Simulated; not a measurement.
# LuSb, a composed functional: a self-consistent calculation at fixed positions

Program: an electronic-structure code (development build), plane waves with its own PAW datasets. The cell is a known structure type with other elements put in, at an estimated volume. It was generated, and needn't be a real material.

## Input

Lengths are in Å, energies in eV and positions fractional. Keys for the starting density, mixing and convergence are left out.

```yaml
crystal:
  lattice:
    - [0.0, 3.176204, 3.176204]
    - [3.176204, 0.0, 3.176204]
    - [3.176204, 3.176204, 0.0]
  atoms:
    - { symbol: Lu, position: [0.0, 0.0, 0.0] }
    - { symbol: Sb, position: [0.5, 0.5, 0.5] }
kpoints:
  mp_grid: { grid: [5, 5, 5], shift: [0.0, 0.0, 0.0] }
magnetization:
  spin_polarized: false
scf:
  occupations: { method: fermi_dirac }
  lower_state_search: "off"
hamiltonian:
  pseudopotentials: { kind: paw }
  xc:
    exchange: { pbe: { weight: 1.0, kappa: 0.907, mu: 0.2796 } }
    correlation: pbesol
basis:
  ecutwfc: 420
```

## Result

- Free energy: -21380.7736 eV per cell, -10690.3868 eV per atom (its zero depends on the PAW datasets)
- Energy extrapolated to zero smearing: -21380.7694 eV per cell
- Valence electrons: 40
- k-points at the start of the run: 10
- Spin: not polarised

Electrons near each atom are the smooth valence density's integral over a sphere (radii in Å: Lu 1.40, Sb 1.40). The spheres may overlap, only waves up to 11 Å⁻¹ are summed, and the values aren't ionic charges.

| Atom | Electrons |
|---|---|
| Lu 1 | 22.69 |
| Sb 2 | 13.27 |

Long-wave Fourier components of the smooth valence density, as its integral over the cell times exp(-iG·r), in electrons:

| h k l | d, Å | Re | Im |
|---|---|---|---|
| 0 0 1 | 3.668 | 8.53 | 0.00 |
| 0 1 0 | 3.668 | 8.53 | 0.00 |
| 1 0 0 | 3.668 | 8.53 | 0.00 |
| 1 1 1 | 3.668 | 8.53 | 0.00 |
| 0 1 1 | 3.176 | 27.0 | 0.00 |
| 1 0 1 | 3.176 | 27.0 | 0.00 |
| 1 1 0 | 3.176 | 27.0 | 0.00 |
| 0 1 -1 | 2.246 | 20.7 | 0.00 |
| 1 0 -1 | 2.246 | 20.7 | 0.00 |
| 1 1 2 | 2.246 | 20.7 | 0.00 |
| 1 2 1 | 2.246 | 20.7 | 0.00 |
| 1 -1 0 | 2.246 | 20.7 | 0.00 |
| 2 1 1 | 2.246 | 20.7 | 0.00 |
| 0 1 2 | 1.915 | 6.58 | 0.00 |

This state isn't known to be the ground state.
